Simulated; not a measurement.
# Si2Tb, PBE: a self-consistent calculation at fixed positions

Program: an electronic-structure code (development build), plane waves with its own PAW datasets. The cell is a known structure type with other elements put in, then strained and with its atoms displaced. It was generated, and needn't be a real material.

## Input

Lengths are in Å, energies in eV and positions fractional. Keys for the starting density, mixing and convergence are left out.

```yaml
crystal:
  lattice:
    - [0.015156, 3.465283, 0.002983]
    - [3.472412, 0.015156, -0.005826]
    - [1.750881, 1.736585, -4.222704]
  atoms:
    - { symbol: Si, position: [0.370651, 0.339183, 0.363512] }
    - { symbol: Si, position: [0.664923, 0.643402, 0.690726] }
    - { symbol: Tb, position: [0.051699, 0.018865, 0.984638] }
kpoints:
  mp_grid: { grid: [6, 6, 4], shift: [0.0, 0.0, 0.5] }
magnetization:
  spin_polarized: false
scf:
  occupations: { method: fermi_dirac }
  lower_state_search: "off"
hamiltonian:
  pseudopotentials: { kind: paw }
  xc: pbe
basis:
  ecutwfc: 420
```

## Result

- Free energy: -11209.8502 eV per cell, -3736.6167 eV per atom (its zero depends on the PAW datasets)
- Energy extrapolated to zero smearing: -11209.5056 eV per cell
- Valence electrons: 27
- k-points at the start of the run: 72
- Spin: not polarised

Electrons near each atom are the smooth valence density's integral over a sphere (radii in Å: Si 1.40, Tb 1.40). The spheres may overlap, only waves up to 11 Å⁻¹ are summed, and the values aren't ionic charges.

| Atom | Electrons |
|---|---|
| Si 1 | 3.35 |
| Si 2 | 3.44 |
| Tb 3 | 17.31 |

Long-wave Fourier components of the smooth valence density, as its integral over the cell times exp(-iG·r), in electrons:

| h k l | d, Å | Re | Im |
|---|---|---|---|
| 0 0 1 | 4.221 | 12.2 | 1.84 |
| 0 1 1 | 3.215 | 11.3 | -0.14 |
| 1 0 0 | 3.208 | 10.0 | -3.79 |
| 0 1 0 | 3.208 | 10.7 | -1.57 |
| 1 0 1 | 3.204 | 11.0 | -2.51 |
| 1 1 1 | 2.464 | 10.1 | -3.51 |
| 1 -1 0 | 2.442 | 10.3 | -2.12 |
| 0 1 2 | 2.190 | 8.89 | 0.51 |
| 1 0 -1 | 2.186 | 8.11 | -3.42 |
| 0 1 -1 | 2.183 | 8.63 | -1.70 |
| 1 0 2 | 2.183 | 8.77 | -1.30 |
| 1 1 2 | 2.129 | 7.91 | -1.97 |
| 1 1 0 | 2.127 | 7.45 | -3.55 |
| 1 -1 -1 | 2.117 | 7.79 | -2.47 |

This state isn't known to be the ground state.
